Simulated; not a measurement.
# Ge2Ti2Y2, r2SCAN +U with spin-orbit coupling: a self-consistent calculation at fixed positions

Program: an electronic-structure code (development build), plane waves with its own PAW datasets. The cell is strained, with displaced atoms. It was generated, and needn't be a real material.

## Input

Lengths are in Å, energies in eV and positions fractional. Keys for the starting density, mixing and convergence are left out.

```yaml
crystal:
  lattice:
    - [-0.011126, 4.14575, 0.011819]
    - [4.071665, -0.011126, -0.008001]
    - [2.045346, 2.045043, -7.796997]
  atoms:
    - { symbol: Ge, position: [0.103367, 0.040747, 0.732193] }
    - { symbol: Ge, position: [0.839037, 0.860521, 0.27153] }
    - { symbol: Ti, position: [0.516584, 0.030221, 0.013989], spin: 1, spin_axis: [0.24595, 0.24591, -0.93757] }
    - { symbol: Ti, position: [0.967267, 0.448793, 0.008758], spin: -1, spin_axis: [0.24595, 0.24591, -0.93757] }
    - { symbol: "Y", position: [0.308334, 0.295818, 0.356561] }
    - { symbol: "Y", position: [0.698635, 0.708816, 0.661312] }
kpoints:
  mp_grid: { grid: [5, 5, 3], shift: [0.0, 0.5, 0.5] }
magnetization:
  noncollinear: true
  spin_orbit: true
scf:
  occupations: { method: fermi_dirac }
hamiltonian:
  pseudopotentials: { kind: paw_fr }
  xc: r2scan
  hubbard:
    projectors: all-electron-ortho-atomic
    sites: [{ species: Ti, l: d, u_eff: 6.64 }]
basis:
  ecutwfc: 500
```

## Result

- Free energy: -21313.1511 eV per cell, -3552.1919 eV per atom (its zero depends on the PAW datasets)
- Energy extrapolated to zero smearing: -21313.1264 eV per cell
- Valence electrons: 74
- k-points at the start of the run: 75
- Spin: spinor wavefunctions
- Total spin moment of the cell: about (0.0, 0.0, 0.0) μB

Electrons near each atom are the smooth valence density's integral over a sphere (radii in Å: Ge 1.40, Ti 1.40, Y 1.40). The spheres may overlap, only waves up to 11 Å⁻¹ are summed, and the values aren't ionic charges. The spin moments are the program's own, under a smooth weight round each atom that overlaps its neighbours', so an atom can show some of a neighbour's spin and they needn't add up to the total.

| Atom | Electrons | Spin moment (x, y, z), μB |
|---|---|---|
| Ge 1 | 13.35 | 0.00, 0.00, 0.00 |
| Ge 2 | 13.25 | 0.00, 0.00, 0.00 |
| Ti 3 | 10.73 | 0.35, 0.35, -1.32 |
| Ti 4 | 10.74 | -0.35, -0.35, 1.32 |
| Y 5 | 8.87 | 0.00, 0.00, -0.01 |
| Y 6 | 9.01 | 0.00, 0.00, 0.01 |

Eigenvalues of the Hubbard occupation matrices (spin and orbital together):

- Ti 3 3d: 0.03 0.04 0.04 0.06 0.10 0.10 0.12 0.14 0.94 0.96
- Ti 4 3d: 0.03 0.04 0.04 0.04 0.09 0.11 0.13 0.17 0.94 0.96

Long-wave Fourier components of the smooth valence density, as its integral over the cell times exp(-iG·r), in electrons:

| h k l | d, Å | Re | Im |
|---|---|---|---|
| 0 0 1 | 7.799 | 7.53 | -0.90 |
| 1 0 0 | 4.012 | 10.1 | 5.60 |
| 1 0 1 | 4.001 | 6.44 | 6.08 |
| 0 1 1 | 3.943 | 0.34 | -1.26 |
| 0 1 0 | 3.936 | 14.6 | 1.45 |
| 0 0 2 | 3.899 | -9.18 | -1.49 |
| 1 0 -1 | 3.250 | -5.75 | -0.73 |
| 1 0 2 | 3.232 | -5.46 | -1.34 |
| 0 1 2 | 3.212 | -7.87 | -11.3 |
| 0 1 -1 | 3.200 | -1.28 | -7.29 |
| 1 -1 0 | 2.913 | 14.4 | -2.24 |
| 1 1 1 | 2.897 | 12.8 | 7.05 |
| 1 -1 -1 | 2.735 | -25.1 | -0.21 |
| 1 -1 1 | 2.723 | -16.6 | 1.22 |

This state isn't known to be the ground state.
